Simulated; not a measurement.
# Rh2B, r2SCAN: a self-consistent calculation at fixed positions

Program: an electronic-structure code (development build), plane waves with its own PAW datasets. The cell is a known structure type with other elements put in, at an estimated volume. It was generated, and needn't be a real material.

## Input

Lengths are in Å, energies in eV and positions fractional. Keys for the starting density, mixing and convergence are left out.

```yaml
crystal:
  lattice:
    - [0.0, 2.494424, 2.494424]
    - [2.494424, 0.0, 2.494424]
    - [2.494424, 2.494424, 0.0]
  atoms:
    - { symbol: Rh, position: [0.25, 0.25, 0.25] }
    - { symbol: Rh, position: [0.75, 0.75, 0.75] }
    - { symbol: B, position: [0.0, 0.0, 0.0] }
kpoints:
  mp_grid: { grid: [6, 6, 6], shift: [0.0, 0.0, 0.0] }
magnetization:
  spin_polarized: false
scf:
  occupations: { method: gaussian, width: 0.1667 }
  lower_state_search: "off"
hamiltonian:
  pseudopotentials: { kind: paw }
  xc: r2scan
basis:
  ecutwfc: 500
```

## Result

- Free energy: -12986.9196 eV per cell, -4328.9732 eV per atom (its zero depends on the PAW datasets)
- Energy extrapolated to zero smearing: -12986.9067 eV per cell
- Valence electrons: 37
- k-points at the start of the run: 16
- Spin: not polarised

Electrons near each atom are the smooth valence density's integral over a sphere (radii in Å: Rh 1.40, B 1.15). The spheres may overlap, only waves up to 11 Å⁻¹ are summed, and the values aren't ionic charges.

| Atom | Electrons |
|---|---|
| Rh 1 | 17.14 |
| Rh 2 | 17.14 |
| B 3 | 3.49 |

Long-wave Fourier components of the smooth valence density, as the integral over the cell of the density times exp(-iG·r), in electrons:

| h k l | d, Å | Re | Im |
|---|---|---|---|
| 0 0 1 | 2.880 | 1.31 | 0.00 |
| 0 1 0 | 2.880 | 1.31 | 0.00 |
| 1 0 0 | 2.880 | 1.31 | 0.00 |
| 1 1 1 | 2.880 | 1.31 | 0.00 |
| 0 1 1 | 2.494 | -17.0 | 0.00 |
| 1 0 1 | 2.494 | -17.0 | 0.00 |
| 1 1 0 | 2.494 | -17.0 | 0.00 |
| 0 1 -1 | 1.764 | 11.0 | 0.00 |
| 1 0 -1 | 1.764 | 11.0 | 0.00 |
| 1 1 2 | 1.764 | 11.0 | 0.00 |
| 1 -1 0 | 1.764 | 11.0 | 0.00 |
| 1 2 1 | 1.764 | 11.0 | 0.00 |
| 2 1 1 | 1.764 | 11.0 | 0.00 |
| 0 1 2 | 1.504 | -0.03 | 0.00 |

This state isn't known to be the ground state.
